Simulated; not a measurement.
# PdTiO3, HSE06: a self-consistent calculation at fixed positions

Program: an electronic-structure code (development build), plane waves with its own PAW datasets. The cell is a known structure type with other elements put in, then strained and with its atoms displaced. It was generated, and needn't be a real material.

## Input

Lengths are in Å, energies in eV and positions fractional. Keys for the starting density, mixing and convergence are left out.

```yaml
crystal:
  lattice:
    - [3.610415, -0.04082, -0.017137]
    - [-0.03055, 3.618371, -0.004181]
    - [-0.006983, 0.006017, 3.608728]
  atoms:
    - { symbol: Pd, position: [0.031596, 0.998941, 0.012959], spin: 1.0 }
    - { symbol: Ti, position: [0.530447, 0.469327, 0.45656], spin: 1.0 }
    - { symbol: O, position: [0.420404, 0.506215, 0.999904] }
    - { symbol: O, position: [0.061953, 0.434621, 0.566567] }
    - { symbol: O, position: [0.516007, 0.98969, 0.504105] }
kpoints:
  mp_grid: { grid: [5, 5, 5], shift: [0, 0, 0] }
magnetization:
  spin_polarized: true
scf:
  occupations: { method: fermi_dirac }
hamiltonian:
  pseudopotentials: { kind: paw }
  xc: hse06
basis:
  ecutwfc: 420
```

## Result

- Free energy: -11173.5597 eV per cell, -2234.7119 eV per atom (its zero depends on the PAW datasets)
- Energy extrapolated to zero smearing: -11173.5572 eV per cell
- Valence electrons: 48
- k-points at the start of the run: 63
- Spin: collinear
- Total spin moment of the cell: about 2.0 μB

Electrons near each atom are the smooth valence density's integral over a sphere (radii in Å: Pd 1.40, Ti 1.40, O 0.95). The spheres may overlap, only waves up to 11 Å⁻¹ are summed, and the values aren't ionic charges. The spin moments are the program's own, from other spheres that don't overlap.

| Atom | Electrons | Spin moment, μB |
|---|---|---|
| Pd 1 | 16.88 | 1.24 |
| Ti 2 | 13.70 | -0.02 |
| O 3 | 5.89 | 0.21 |
| O 4 | 5.86 | 0.27 |
| O 5 | 5.89 | 0.14 |

Long-wave Fourier components of the smooth valence density, as its integral over the cell times exp(-iG·r), in electrons:

| h k l | d, Å | Re | Im |
|---|---|---|---|
| 0 1 0 | 3.618 | 0.54 | -2.97 |
| 1 0 0 | 3.610 | 0.05 | -4.77 |
| 0 0 1 | 3.609 | 0.57 | -1.15 |
| 1 -1 0 | 2.581 | 12.5 | 1.21 |
| 1 0 -1 | 2.561 | 12.1 | -6.34 |
| 0 1 1 | 2.555 | 11.6 | 2.05 |
| 0 1 -1 | 2.554 | 10.9 | 3.11 |
| 1 0 1 | 2.544 | 13.5 | -1.76 |
| 1 1 0 | 2.530 | 11.6 | -0.06 |
| 1 -1 -1 | 2.104 | 13.0 | 2.14 |
| 1 -1 1 | 2.094 | 9.79 | -3.75 |
| 1 1 -1 | 2.076 | 12.0 | 3.20 |
| 1 1 1 | 2.068 | 11.8 | -3.50 |
| 0 2 0 | 1.809 | 17.3 | 3.68 |

This state isn't known to be the ground state. A hybrid can settle in a wrong state on a partly filled d or f shell, so these values are doubtful.
